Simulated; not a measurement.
# Ga2Si2O7, PBE: a self-consistent calculation at fixed positions

Program: an electronic-structure code (development build), plane waves with its own PAW datasets. The cell is a known structure type with other elements put in, then strained and with its atoms displaced. It was generated, and needn't be a real material.

## Input

Lengths are in Å, energies in eV and positions fractional. Keys for the starting density, mixing and convergence are left out.

```yaml
crystal:
  lattice:
    - [3.190948, 4.133303, 0.001981]
    - [3.196855, -4.137852, 0.001388]
    - [1.013816, -0.00104, -4.417426]
  atoms:
    - { symbol: Ga, position: [0.30487, 0.688443, 0.998495] }
    - { symbol: Ga, position: [0.680382, 0.305855, 0.994769] }
    - { symbol: Si, position: [0.215791, 0.238767, 0.583431] }
    - { symbol: Si, position: [0.756721, 0.794182, 0.408453] }
    - { symbol: O, position: [0.976025, 0.000898, 0.494186] }
    - { symbol: O, position: [0.396168, 0.400907, 0.286095] }
    - { symbol: O, position: [0.612421, 0.609482, 0.722995] }
    - { symbol: O, position: [0.401309, 0.094358, 0.774098] }
    - { symbol: O, position: [0.915603, 0.609437, 0.221129] }
    - { symbol: O, position: [0.595835, 0.932509, 0.22179] }
    - { symbol: O, position: [0.089898, 0.40327, 0.764139] }
kpoints:
  mp_grid: { grid: [4, 4, 4], shift: [0.0, 0.5, 0.5] }
magnetization:
  spin_polarized: false
scf:
  occupations: { method: fermi_dirac }
  lower_state_search: "off"
hamiltonian:
  pseudopotentials: { kind: paw }
  xc: pbe
basis:
  ecutwfc: 420
```

## Result

- Free energy: -12815.2350 eV per cell, -1165.0214 eV per atom (its zero depends on the PAW datasets)
- Energy extrapolated to zero smearing: -12815.2350 eV per cell
- Valence electrons: 76
- k-points at the start of the run: 32
- Spin: not polarised

Electrons near each atom are the smooth valence density's integral over a sphere (radii in Å: Ga 1.40, Si 1.40, O 0.95). The spheres may overlap, only waves up to 11 Å⁻¹ are summed, and the values aren't ionic charges.

| Atom | Electrons |
|---|---|
| Ga 1 | 12.14 |
| Ga 2 | 12.25 |
| Si 3 | 8.33 |
| Si 4 | 8.60 |
| O 5 | 6.07 |
| O 6 | 5.95 |
| O 7 | 5.92 |
| O 8 | 5.83 |
| O 9 | 5.79 |
| O 10 | 5.94 |
| O 11 | 5.95 |

Long-wave Fourier components of the smooth valence density, as its integral over the cell times exp(-iG·r), in electrons:

| h k l | d, Å | Re | Im |
|---|---|---|---|
| 0 1 0 | 4.978 | -9.46 | -0.41 |
| 1 0 0 | 4.971 | -10.4 | 0.49 |
| 0 0 1 | 4.418 | 13.3 | 0.32 |
| 1 -1 0 | 4.136 | -3.99 | 0.60 |
| 0 1 1 | 3.643 | -4.08 | -0.66 |
| 1 0 1 | 3.640 | -5.42 | -0.83 |
| 1 1 0 | 3.113 | 4.42 | 3.04 |
| 0 1 -1 | 3.045 | -15.1 | 1.28 |
| 1 0 -1 | 3.044 | -15.5 | -0.53 |
| 1 -1 -1 | 3.019 | -22.0 | -1.91 |
| 1 -1 1 | 3.019 | -21.8 | -1.64 |
| 1 1 1 | 2.864 | 21.7 | -0.06 |
| 1 -2 0 | 2.522 | 10.8 | 0.56 |
| 2 -1 0 | 2.520 | 12.8 | 2.36 |

This state isn't known to be the ground state.
